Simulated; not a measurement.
# Zr2Zn2Al2, a composed functional: a self-consistent calculation at fixed positions

Program: an electronic-structure code (development build), plane waves with its own PAW datasets. The cell is a known structure type with other elements put in, then strained and with its atoms displaced. It was generated, and needn't be a real material.

## Input

Lengths are in Å, energies in eV and positions fractional. Keys for the starting density, mixing and convergence are left out.

```yaml
crystal:
  lattice:
    - [4.027445, -0.004193, -0.017917]
    - [-2.017354, 3.483998, 0.022859]
    - [-0.029359, 0.026302, 6.534436]
  atoms:
    - { symbol: Zr, position: [0.00492, 0.01608, 0.196709] }
    - { symbol: Zr, position: [0.994372, 0.994707, 0.744933] }
    - { symbol: Zn, position: [0.352603, 0.679498, 0.070318] }
    - { symbol: Zn, position: [0.698831, 0.409983, 0.547303] }
    - { symbol: Al, position: [0.357187, 0.674113, 0.473007] }
    - { symbol: Al, position: [0.701539, 0.367202, 0.951209] }
kpoints:
  mp_grid: { grid: [5, 5, 3], shift: [0.0, 0.0, 0.5] }
magnetization:
  spin_polarized: false
scf:
  occupations: { method: fermi_dirac }
  lower_state_search: "off"
hamiltonian:
  pseudopotentials: { kind: paw }
  xc: { exchange: { slater: 0.86, pbe: 0.14 }, correlation: pbe }
basis:
  ecutwfc: 420
```

## Result

- Free energy: -15575.2287 eV per cell, -2595.8715 eV per atom (its zero depends on the PAW datasets)
- Energy extrapolated to zero smearing: -15575.1891 eV per cell
- Valence electrons: 54
- k-points at the start of the run: 38
- Spin: not polarised

Electrons near each atom are the smooth valence density's integral over a sphere (radii in Å: Zr 1.40, Zn 1.40, Al 1.40). The spheres may overlap, only waves up to 11 Å⁻¹ are summed, and the values aren't ionic charges.

| Atom | Electrons |
|---|---|
| Zr 1 | 10.39 |
| Zr 2 | 10.35 |
| Zn 3 | 12.11 |
| Zn 4 | 11.98 |
| Al 5 | 2.62 |
| Al 6 | 2.76 |

Long-wave Fourier components of the smooth valence density, as its integral over the cell times exp(-iG·r), in electrons:

| h k l | d, Å | Re | Im |
|---|---|---|---|
| 0 0 1 | 6.534 | 2.39 | -0.63 |
| 1 -1 0 | 3.489 | 6.73 | -0.25 |
| 1 0 0 | 3.483 | 4.78 | 1.61 |
| 0 1 0 | 3.482 | 1.27 | 3.02 |
| 0 0 2 | 3.267 | 2.73 | -15.6 |
| 1 -1 -1 | 3.093 | -6.17 | 12.5 |
| 0 1 1 | 3.083 | 9.36 | 9.94 |
| 1 0 -1 | 3.079 | 5.91 | -14.8 |
| 1 0 1 | 3.069 | -5.93 | -11.2 |
| 1 -1 1 | 3.063 | 6.40 | 15.3 |
| 0 1 -1 | 3.063 | 1.26 | 10.4 |
| 1 -1 -2 | 2.399 | -12.5 | -2.59 |
| 0 1 2 | 2.392 | -12.0 | 4.06 |
| 1 0 -2 | 2.387 | -11.5 | 0.29 |

This state isn't known to be the ground state.
